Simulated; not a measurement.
# BaEu2NiO5, BLYP: a self-consistent calculation at fixed positions

Program: an electronic-structure code (development build), plane waves with its own PAW datasets. The cell is disordered. It was generated, and needn't be a real material.

## Input

Lengths are in Å, energies in eV and positions fractional. Keys for the starting density, mixing and convergence are left out.

```yaml
crystal:
  lattice:
    - [5.208825, -0.04714, 0.899097]
    - [-0.33343, 4.591528, -0.438915]
    - [-0.255858, 0.233686, 5.662406]
  atoms:
    - { symbol: Ba, position: [0.199838, 0.146181, 0.848495] }
    - { symbol: Eu, position: [0.734867, 0.359428, 0.473335] }
    - { symbol: Eu, position: [0.57547, 0.815269, 0.148986] }
    - { symbol: Ni, position: [0.738596, 0.876544, 0.691909] }
    - { symbol: O, position: [0.26641, 0.143749, 0.311762] }
    - { symbol: O, position: [0.075951, 0.521936, 0.171137] }
    - { symbol: O, position: [0.195108, 0.430603, 0.478908] }
    - { symbol: O, position: [0.643129, 0.363683, 0.921299] }
    - { symbol: O, position: [0.372197, 0.761478, 0.552666] }
kpoints:
  mp_grid: { grid: [4, 4, 3], shift: [0.0, 0.0, 0.0] }
magnetization:
  spin_polarized: false
scf:
  occupations: { method: fermi_dirac }
  lower_state_search: "off"
hamiltonian:
  pseudopotentials: { kind: paw }
  xc: blyp
basis:
  ecutwfc: 420
```

## Result

- Free energy: -32221.7575 eV per cell, -3580.1953 eV per atom (its zero depends on the PAW datasets)
- Energy extrapolated to zero smearing: -32221.2445 eV per cell
- Valence electrons: 92
- k-points at the start of the run: 26
- Spin: not polarised

Electrons near each atom are the smooth valence density's integral over a sphere (radii in Å: Ba 1.40, Eu 1.40, Ni 1.38, O 0.95). The spheres may overlap, only waves up to 11 Å⁻¹ are summed, and the values aren't ionic charges.

| Atom | Electrons |
|---|---|
| Ba 1 | 7.53 |
| Eu 2 | 14.91 |
| Eu 3 | 14.83 |
| Ni 4 | 17.59 |
| O 5 | 5.53 |
| O 6 | 5.50 |
| O 7 | 5.51 |
| O 8 | 5.56 |
| O 9 | 5.53 |

Long-wave Fourier components of the smooth valence density, as its integral over the cell times exp(-iG·r), in electrons:

| h k l | d, Å | Re | Im |
|---|---|---|---|
| 0 0 1 | 5.624 | -12.5 | 1.30 |
| 1 0 0 | 5.223 | -13.4 | 16.8 |
| 0 1 0 | 4.600 | 2.00 | 3.69 |
| 1 0 1 | 4.081 | -14.5 | -1.84 |
| 0 1 -1 | 3.631 | 7.73 | -5.96 |
| 1 -1 0 | 3.618 | 1.23 | 14.1 |
| 1 0 -1 | 3.616 | 9.64 | -5.85 |
| 0 1 1 | 3.494 | 1.78 | 14.5 |
| 1 1 0 | 3.307 | -15.7 | -6.67 |
| 1 -1 1 | 3.215 | 3.38 | 10.6 |
| 1 1 1 | 2.913 | -15.9 | 2.62 |
| 1 -1 -1 | 2.896 | 6.75 | -11.6 |
| 0 0 2 | 2.812 | -0.55 | -10.3 |
| 1 1 -1 | 2.792 | 4.63 | -4.49 |

This state isn't known to be the ground state.
